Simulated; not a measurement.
# FeO3La, PBE with spin-orbit coupling: a self-consistent calculation at fixed positions

Program: an electronic-structure code (development build), plane waves with its own PAW datasets. The cell is strained, with displaced atoms. It was generated, and needn't be a real material.

## Input

Lengths are in Å, energies in eV and positions fractional. Keys for the starting density, mixing and convergence are left out.

```yaml
crystal:
  lattice:
    - [3.881486, 0.005036, -0.00036]
    - [0.005036, 3.877102, -0.003772]
    - [-0.00036, -0.003772, 3.871863]
  atoms:
    - { symbol: Fe, position: [0.503333, 0.477694, 0.492102], spin: 4, spin_axis: [-9.0e-05, -0.00097, 1.0] }
    - { symbol: O, position: [0.47882, 0.535942, 0.034979] }
    - { symbol: O, position: [0.023365, 0.489952, 0.536963] }
    - { symbol: O, position: [0.509319, 0.976598, 0.492759] }
    - { symbol: La, position: [0.005999, 0.971662, 0.001128] }
kpoints:
  mp_grid: { grid: [5, 5, 5], shift: [0.5, 0.0, 0.5] }
magnetization:
  noncollinear: true
  spin_orbit: true
scf:
  occupations: { method: fermi_dirac }
hamiltonian:
  pseudopotentials: { kind: paw_fr }
  xc: pbe
basis:
  ecutwfc: 420
```

## Result

- Free energy: -12442.3625 eV per cell, -2488.4725 eV per atom (its zero depends on the PAW datasets)
- Energy extrapolated to zero smearing: -12442.3150 eV per cell
- Valence electrons: 45
- k-points at the start of the run: 125
- Spin: spinor wavefunctions
- Total spin moment of the cell: about (-0.3, -1.7, 2.2) μB

Electrons near each atom are the smooth valence density's integral over a sphere (radii in Å: Fe 1.40, O 0.95, La 1.40). The spheres may overlap, only waves up to 11 Å⁻¹ are summed, and the values aren't ionic charges. The spin moments are the program's own, under a smooth weight round each atom that overlaps its neighbours', so an atom can show some of a neighbour's spin and they needn't add up to the total.

| Atom | Electrons | Spin moment (x, y, z), μB |
|---|---|---|
| Fe 1 | 16.85 | -0.24, -1.47, 1.90 |
| O 2 | 5.73 | -0.03, -0.20, 0.26 |
| O 3 | 5.70 | -0.03, -0.19, 0.24 |
| O 4 | 5.70 | -0.03, -0.18, 0.23 |
| La 5 | 8.13 | 0.00, 0.00, 0.00 |

Long-wave Fourier components of the smooth valence density, as the integral over the cell of the density times exp(-iG·r), in electrons:

| h k l | d, Å | Re | Im |
|---|---|---|---|
| 1 0 0 | 3.881 | -12.1 | -1.08 |
| 0 1 0 | 3.877 | -12.0 | 0.82 |
| 0 0 1 | 3.872 | -12.1 | -0.83 |
| 1 1 0 | 2.747 | 9.81 | 1.35 |
| 0 1 -1 | 2.742 | 9.63 | 2.45 |
| 1 0 -1 | 2.741 | 10.1 | -3.15 |
| 1 0 1 | 2.741 | 10.2 | 2.04 |
| 1 -1 0 | 2.740 | 9.58 | 0.78 |
| 0 1 1 | 2.737 | 10.1 | 2.92 |
| 1 1 -1 | 2.242 | 3.25 | 0.78 |
| 1 1 1 | 2.239 | 3.05 | -3.00 |
| 1 -1 1 | 2.238 | 2.89 | -1.00 |
| 1 -1 -1 | 2.235 | 2.78 | 2.65 |
| 2 0 0 | 1.941 | 17.8 | -0.85 |

This state isn't known to be the ground state.
